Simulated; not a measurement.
# S3Pd3, a composed functional: a self-consistent calculation at fixed positions

Program: an electronic-structure code (development build), plane waves with its own PAW datasets. The cell is a known structure type with other elements put in, at an estimated volume. It was generated, and needn't be a real material.

## Input

Lengths are in Å, energies in eV and positions fractional. Keys for the starting density, mixing and convergence are left out.

```yaml
crystal:
  lattice:
    - [5.93174691, 0.0, 0.0]
    - [-2.65784377, 5.30297124, 0.0]
    - [-2.65784377, -4.3051025, 3.09638281]
  atoms:
    - { symbol: S, position: [0.714, 0.714, 0.361] }
    - { symbol: S, position: [0.361, 0.714, 0.714] }
    - { symbol: S, position: [0.714, 0.361, 0.714] }
    - { symbol: Pd, position: [0.0, 0.0, 0.264] }
    - { symbol: Pd, position: [0.264, 0.0, 0.0] }
    - { symbol: Pd, position: [0.0, 0.264, 0.0] }
kpoints:
  mp_grid: { grid: [6, 6, 6], shift: [0.5, 0.5, 0.5] }
magnetization:
  spin_polarized: false
scf:
  occupations: { method: fermi_dirac }
  lower_state_search: "off"
hamiltonian:
  pseudopotentials: { kind: paw }
  xc: { exchange: pbe, correlation: none }
basis:
  ecutwfc: 420
```

## Result

- Free energy: -23372.0037 eV per cell, -3895.3339 eV per atom (its zero depends on the PAW datasets)
- Energy extrapolated to zero smearing: -23371.9574 eV per cell
- Valence electrons: 72
- k-points at the start of the run: 28
- Spin: not polarised

Electrons near each atom are the smooth valence density's integral over a sphere (radii in Å: S 1.32, Pd 1.40). The spheres may overlap, only waves up to 11 Å⁻¹ are summed, and the values aren't ionic charges.

| Atom | Electrons |
|---|---|
| S 1 | 5.48 |
| S 2 | 5.48 |
| S 3 | 5.48 |
| Pd 4 | 17.51 |
| Pd 5 | 17.51 |
| Pd 6 | 17.51 |

Long-wave Fourier components of the smooth valence density, as the integral over the cell of the density times exp(-iG·r), in electrons:

| h k l | d, Å | Re | Im |
|---|---|---|---|
| 1 0 -1 | 5.047 | 11.6 | 0.00 |
| 1 -1 0 | 5.047 | 11.6 | 0.00 |
| 0 1 -1 | 5.047 | 11.6 | 0.00 |
| 1 0 0 | 3.096 | 19.8 | -8.61 |
| 0 1 0 | 3.096 | 19.8 | -8.61 |
| 0 0 1 | 3.096 | 19.8 | -8.61 |
| 2 -1 -1 | 2.914 | -16.7 | 18.3 |
| 1 1 -2 | 2.914 | -16.7 | -18.3 |
| 1 -2 1 | 2.914 | -16.7 | -18.3 |
| 1 1 -1 | 2.639 | -3.45 | -14.2 |
| 1 -1 -1 | 2.639 | -3.45 | 14.2 |
| 1 -1 1 | 2.639 | -3.45 | -14.2 |
| 2 0 -2 | 2.524 | -8.81 | 0.00 |
| 2 -2 0 | 2.524 | -8.81 | 0.00 |

This state isn't known to be the ground state.
